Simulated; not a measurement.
# V4F12, PBE +U: a self-consistent calculation at fixed positions

Program: an electronic-structure code (development build), plane waves with its own PAW datasets. The cell matches entry 1000468 of the Crystallography Open Database, at 1.047 times its volume per atom.

## Input

Lengths are in Å, energies in eV and positions fractional. Keys for the starting density, mixing and convergence are left out.

```yaml
crystal:
  lattice:
    - [0.0, 3.02994655, 9.09739486]
    - [-2.62401613, -1.51498343, 9.09739486]
    - [2.62401613, -1.51498343, 9.09739486]
  atoms:
    - { symbol: V, position: [0.0, 0.0, 0.0] }
    - { symbol: V, position: [0.5, 0.5, 0.5] }
    - { symbol: V, position: [0.25, 0.25, 0.25] }
    - { symbol: V, position: [0.75, 0.75, 0.75] }
    - { symbol: F, position: [0.125, 0.7249, 0.5251] }
    - { symbol: F, position: [0.625, 0.2249, 0.0251] }
    - { symbol: F, position: [0.0251, 0.625, 0.2249] }
    - { symbol: F, position: [0.5251, 0.125, 0.7249] }
    - { symbol: F, position: [0.2249, 0.0251, 0.625] }
    - { symbol: F, position: [0.7249, 0.5251, 0.125] }
    - { symbol: F, position: [0.375, 0.7751, 0.9749] }
    - { symbol: F, position: [0.875, 0.2751, 0.4749] }
    - { symbol: F, position: [0.4749, 0.875, 0.2751] }
    - { symbol: F, position: [0.9749, 0.375, 0.7751] }
    - { symbol: F, position: [0.2751, 0.4749, 0.875] }
    - { symbol: F, position: [0.7751, 0.9749, 0.375] }
  symmetry: { detect: false, time_reversal: true }
kpoints:
  mp_grid: { grid: [4, 4, 4], shift: [0.5, 0.5, 0.5] }
magnetization:
  spin_polarized: true
scf:
  occupations: { method: fermi_dirac }
  lower_state_search: "off"
hamiltonian:
  pseudopotentials: { kind: paw }
  xc: pbe
  hubbard:
    projectors: all-electron-ortho-atomic
    sites: [{ species: V, l: d, u_eff: 6.92 }]
basis:
  ecutwfc: 420
```

## Result

- Free energy: -21349.7292 eV per cell, -1334.3581 eV per atom (its zero depends on the PAW datasets)
- Energy extrapolated to zero smearing: -21349.7292 eV per cell
- Valence electrons: 136
- k-points at the start of the run: 32
- Spin: collinear
- Total spin moment of the cell: about 0.0 μB

Electrons near each atom are the smooth valence density's integral over a sphere (radii in Å: V 1.40, F 0.96). The spheres may overlap, only waves up to 11 Å⁻¹ are summed, and the values aren't ionic charges. The spin moments are the program's own, from other spheres that don't overlap.

| Atom | Electrons | Spin moment, μB |
|---|---|---|
| V 1 | 12.50 | -1.57 |
| V 2 | 12.50 | -1.57 |
| V 3 | 12.50 | 1.57 |
| V 4 | 12.50 | 1.57 |
| F 5 | 6.77 | 0.00 |
| F 6 | 6.77 | 0.00 |
| F 7 | 6.77 | 0.00 |
| F 8 | 6.77 | 0.00 |
| F 9 | 6.77 | 0.00 |
| F 10 | 6.77 | 0.00 |
| F 11 | 6.77 | 0.00 |
| F 12 | 6.77 | 0.00 |
| F 13 | 6.77 | 0.00 |
| F 14 | 6.77 | 0.00 |
| F 15 | 6.77 | 0.00 |
| F 16 | 6.77 | 0.00 |

Long-wave Fourier components of the smooth valence density, as its integral over the cell times exp(-iG·r), in electrons:

| h k l | d, Å | Re | Im |
|---|---|---|---|
| 1 1 2 | 3.783 | 51.7 | 0.00 |
| 1 2 1 | 3.783 | 51.7 | 0.00 |
| 2 1 1 | 3.783 | 51.7 | 0.00 |
| 2 3 3 | 2.728 | 17.5 | 0.00 |
| 3 2 3 | 2.728 | 17.5 | 0.00 |
| 3 3 2 | 2.728 | 17.5 | 0.00 |
| 1 0 -1 | 2.624 | 2.68 | 0.00 |
| 1 -1 0 | 2.624 | 2.68 | 0.00 |
| 0 1 -1 | 2.624 | 2.68 | 0.00 |
| 4 4 4 | 2.274 | -28.1 | 0.00 |
| 1 2 3 | 2.273 | 38.5 | 0.00 |
| 1 3 2 | 2.273 | -38.5 | 0.00 |
| 2 1 3 | 2.273 | -38.5 | 0.00 |
| 2 3 1 | 2.273 | 38.5 | 0.00 |

This state isn't known to be the ground state.
